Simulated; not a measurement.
# Cl6Am2, PBE: a self-consistent calculation at fixed positions

Program: an electronic-structure code (development build), plane waves with its own PAW datasets. The cell matches entry 2106266 of the Crystallography Open Database, at 1.000 times its volume per atom.

## Input

Lengths are in Å, energies in eV and positions fractional. Keys for the starting density, mixing and convergence are left out.

```yaml
crystal:
  lattice:
    - [7.382672, 0.0, 0.0]
    - [-3.691336, 6.393582, 0.0]
    - [0.0, 0.0, 4.214384]
  atoms:
    - { symbol: Cl, position: [0.3877, 0.3019, 0.25] }
    - { symbol: Cl, position: [0.0858, 0.3877, 0.75] }
    - { symbol: Cl, position: [0.6981, 0.0858, 0.25] }
    - { symbol: Cl, position: [0.6123, 0.6981, 0.75] }
    - { symbol: Cl, position: [0.9142, 0.6123, 0.25] }
    - { symbol: Cl, position: [0.3019, 0.9142, 0.75] }
    - { symbol: Am, position: [0.3333, 0.6667, 0.25] }
    - { symbol: Am, position: [0.6666, 0.3333, 0.75] }
kpoints:
  mp_grid: { grid: [3, 3, 4], shift: [0.0, 0.0, 0.0] }
magnetization:
  spin_polarized: false
scf:
  occupations: { method: fermi_dirac }
  lower_state_search: "off"
hamiltonian:
  pseudopotentials: { kind: paw }
  xc: pbe
basis:
  ecutwfc: 420
```

## Result

- Free energy: -37714.7127 eV per cell, -4714.3391 eV per atom (its zero depends on the PAW datasets)
- Energy extrapolated to zero smearing: -37713.9500 eV per cell
- Valence electrons: 76
- k-points at the start of the run: 15
- Spin: not polarised

Electrons near each atom are the smooth valence density's integral over a sphere (radii in Å: Cl 1.28, Am 1.40). The spheres may overlap, only waves up to 11 Å⁻¹ are summed, and the values aren't ionic charges.

| Atom | Electrons |
|---|---|
| Cl 1 | 6.24 |
| Cl 2 | 6.24 |
| Cl 3 | 6.24 |
| Cl 4 | 6.24 |
| Cl 5 | 6.24 |
| Cl 6 | 6.24 |
| Am 7 | 14.19 |
| Am 8 | 14.19 |

Long-wave Fourier components of the smooth valence density, as the integral over the cell of the density times exp(-iG·r), in electrons:

| h k l | d, Å | Re | Im |
|---|---|---|---|
| 0 1 0 | 6.394 | -16.7 | 0.00 |
| 1 0 0 | 6.394 | -16.7 | 0.00 |
| 1 -1 0 | 6.394 | -16.7 | 0.00 |
| 1 1 0 | 3.691 | 10.7 | 0.01 |
| 1 -2 0 | 3.691 | 10.7 | 0.01 |
| 2 -1 0 | 3.691 | 10.7 | 0.01 |
| 0 1 1 | 3.519 | 10.3 | 0.00 |
| 0 1 -1 | 3.519 | -10.3 | 0.00 |
| 1 0 1 | 3.519 | -10.3 | -0.01 |
| 1 0 -1 | 3.519 | 10.3 | 0.01 |
| 1 -1 1 | 3.519 | 10.3 | 0.01 |
| 1 -1 -1 | 3.519 | -10.3 | -0.01 |
| 0 2 0 | 3.197 | -10.3 | 0.00 |
| 2 0 0 | 3.197 | -10.2 | -0.01 |

This state isn't known to be the ground state.
